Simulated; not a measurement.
# O5Li5Bi, a composed functional: a self-consistent calculation at fixed positions

Program: an electronic-structure code (development build), plane waves with its own PAW datasets. The cell is strained, with displaced atoms. It was generated, and needn't be a real material.

## Input

Lengths are in Å, energies in eV and positions fractional. Keys for the starting density, mixing and convergence are left out.

```yaml
crystal:
  lattice:
    - [0.003308, 4.236218, 0.017892]
    - [5.108204, -2.114136, -0.031876]
    - [2.058787, -0.022577, -5.656129]
  atoms:
    - { symbol: O, position: [0.513777, 0.963781, 0.900592] }
    - { symbol: O, position: [0.85766, 0.697575, 0.272009] }
    - { symbol: Li, position: [0.339168, 0.605517, 0.376318] }
    - { symbol: Bi, position: [0.964983, 0.008776, 0.018737] }
    - { symbol: Li, position: [0.711099, 0.442306, 0.666844] }
    - { symbol: O, position: [0.113784, 0.263387, 0.670494] }
    - { symbol: Li, position: [0.972376, 0.932917, 0.447651] }
    - { symbol: Li, position: [0.59072, 0.30048, 0.166941] }
    - { symbol: O, position: [0.903781, 0.677682, 0.805243] }
    - { symbol: O, position: [0.12798, 0.303421, 0.176613] }
    - { symbol: Li, position: [0.346728, 0.566465, 0.869228] }
kpoints:
  mp_grid: { grid: [5, 4, 3], shift: [0.0, 0.0, 0.5] }
magnetization:
  spin_polarized: false
scf:
  occupations: { method: fermi_dirac }
  lower_state_search: "off"
hamiltonian:
  pseudopotentials: { kind: paw }
  xc: { exchange: pbe, correlation: lyp }
basis:
  ecutwfc: 420
```

## Result

- Free energy: -16245.9267 eV per cell, -1476.9024 eV per atom (its zero depends on the PAW datasets)
- Energy extrapolated to zero smearing: -16245.9250 eV per cell
- Valence electrons: 60
- k-points at the start of the run: 31
- Spin: not polarised

Electrons near each atom are the smooth valence density's integral over a sphere (radii in Å: O 0.95, Li 1.40, Bi 1.40). The spheres may overlap, only waves up to 11 Å⁻¹ are summed, and the values aren't ionic charges.

| Atom | Electrons |
|---|---|
| O 1 | 5.64 |
| O 2 | 5.86 |
| Li 3 | 2.91 |
| Bi 4 | 13.66 |
| Li 5 | 3.68 |
| O 6 | 5.63 |
| Li 7 | 3.54 |
| Li 8 | 2.93 |
| O 9 | 5.61 |
| O 10 | 5.70 |
| Li 11 | 3.40 |

Long-wave Fourier components of the smooth valence density, as the integral over the cell of the density times exp(-iG·r), in electrons:

| h k l | d, Å | Re | Im |
|---|---|---|---|
| 0 0 1 | 5.647 | 15.1 | 1.17 |
| 0 1 0 | 4.794 | 5.02 | 0.41 |
| 0 1 1 | 4.504 | 11.6 | 0.22 |
| 1 0 0 | 3.881 | 17.0 | 2.47 |
| 1 -1 0 | 3.869 | 14.9 | 2.96 |
| 1 -1 -1 | 3.436 | 2.23 | 8.18 |
| 1 0 1 | 3.417 | 2.77 | -0.73 |
| 0 1 -1 | 3.155 | 10.2 | -0.50 |
| 1 0 -1 | 3.017 | 1.98 | 4.18 |
| 1 -1 1 | 2.992 | 2.04 | -2.04 |
| 0 1 2 | 2.914 | -0.99 | 1.38 |
| 0 0 2 | 2.823 | -4.65 | 0.66 |
| 1 -2 -1 | 2.612 | 6.78 | 7.54 |
| 1 1 1 | 2.611 | 4.10 | -0.67 |

This state isn't known to be the ground state.
